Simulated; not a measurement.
# BiO2Ag2, a composed functional: a self-consistent calculation at fixed positions

Program: an electronic-structure code (development build), plane waves with its own PAW datasets. The cell is a known structure type with other elements put in, at an estimated volume. It was generated, and needn't be a real material.

## Input

Lengths are in Å, energies in eV and positions fractional. Keys for the starting density, mixing and convergence are left out.

```yaml
crystal:
  lattice:
    - [0.0, 3.262632, 0.0]
    - [4.940782, 0.0, 0.0]
    - [2.470391, 1.631316, -5.367706]
  atoms:
    - { symbol: Bi, position: [0.0, 0.0, 0.0] }
    - { symbol: O, position: [0.3627, 0.8627, 0.2746] }
    - { symbol: O, position: [0.6373, 0.1373, 0.7254] }
    - { symbol: Ag, position: [0.35758, 0.35758, 0.28484] }
    - { symbol: Ag, position: [0.64242, 0.64242, 0.71516] }
kpoints:
  mp_grid: { grid: [4, 3, 2], shift: [0, 0, 0] }
magnetization:
  spin_polarized: false
scf:
  occupations: { method: gaussian, width: 0.1458 }
hamiltonian:
  pseudopotentials: { kind: paw }
  xc:
    exchange: pbe
    correlation: pbe
    exx: { coeff: 0.353, omega: 0.337 }
basis:
  ecutwfc: 420
```

## Result

The hybrid ran on the mesh above. Its free energy and density were then corrected to a 6×4×4 mesh, by adding the change that a PBE run showed between the two meshes.

- Free energy: -28721.0129 eV per cell, -5744.2026 eV per atom (its zero depends on the PAW datasets)
- Valence electrons: 65
- k-points at the start of the run: 14
- Spin: not polarised

Electrons near each atom are the smooth valence density's integral over a sphere (radii in Å: Bi 1.40, O 0.95, Ag 1.40). The spheres may overlap, only waves up to 11 Å⁻¹ are summed, and the values aren't ionic charges.

| Atom | Electrons |
|---|---|
| Bi 1 | 12.85 |
| O 2 | 5.65 |
| O 3 | 5.65 |
| Ag 4 | 17.85 |
| Ag 5 | 17.85 |

Long-wave Fourier components of the smooth valence density, as its integral over the cell times exp(-iG·r), in electrons:

| h k l | d, Å | Re | Im |
|---|---|---|---|
| 0 0 1 | 5.368 | 2.94 | 0.00 |
| 0 1 0 | 4.488 | -1.82 | 0.00 |
| 0 1 1 | 4.488 | -1.82 | 0.00 |
| 1 0 0 | 3.122 | -14.1 | 0.00 |
| 1 0 1 | 3.122 | -14.1 | 0.00 |
| 0 1 2 | 2.898 | 22.2 | 0.00 |
| 0 1 -1 | 2.898 | 22.2 | 0.00 |
| 1 1 1 | 2.723 | 22.1 | 0.00 |
| 1 -1 0 | 2.723 | 22.1 | 0.00 |
| 0 0 2 | 2.684 | -22.0 | 0.00 |
| 0 2 1 | 2.470 | 35.7 | 0.00 |
| 1 1 0 | 2.428 | 2.67 | 0.00 |
| 1 1 2 | 2.428 | 2.67 | 0.00 |
| 1 -1 1 | 2.428 | 2.67 | 0.00 |

This state isn't known to be the ground state.
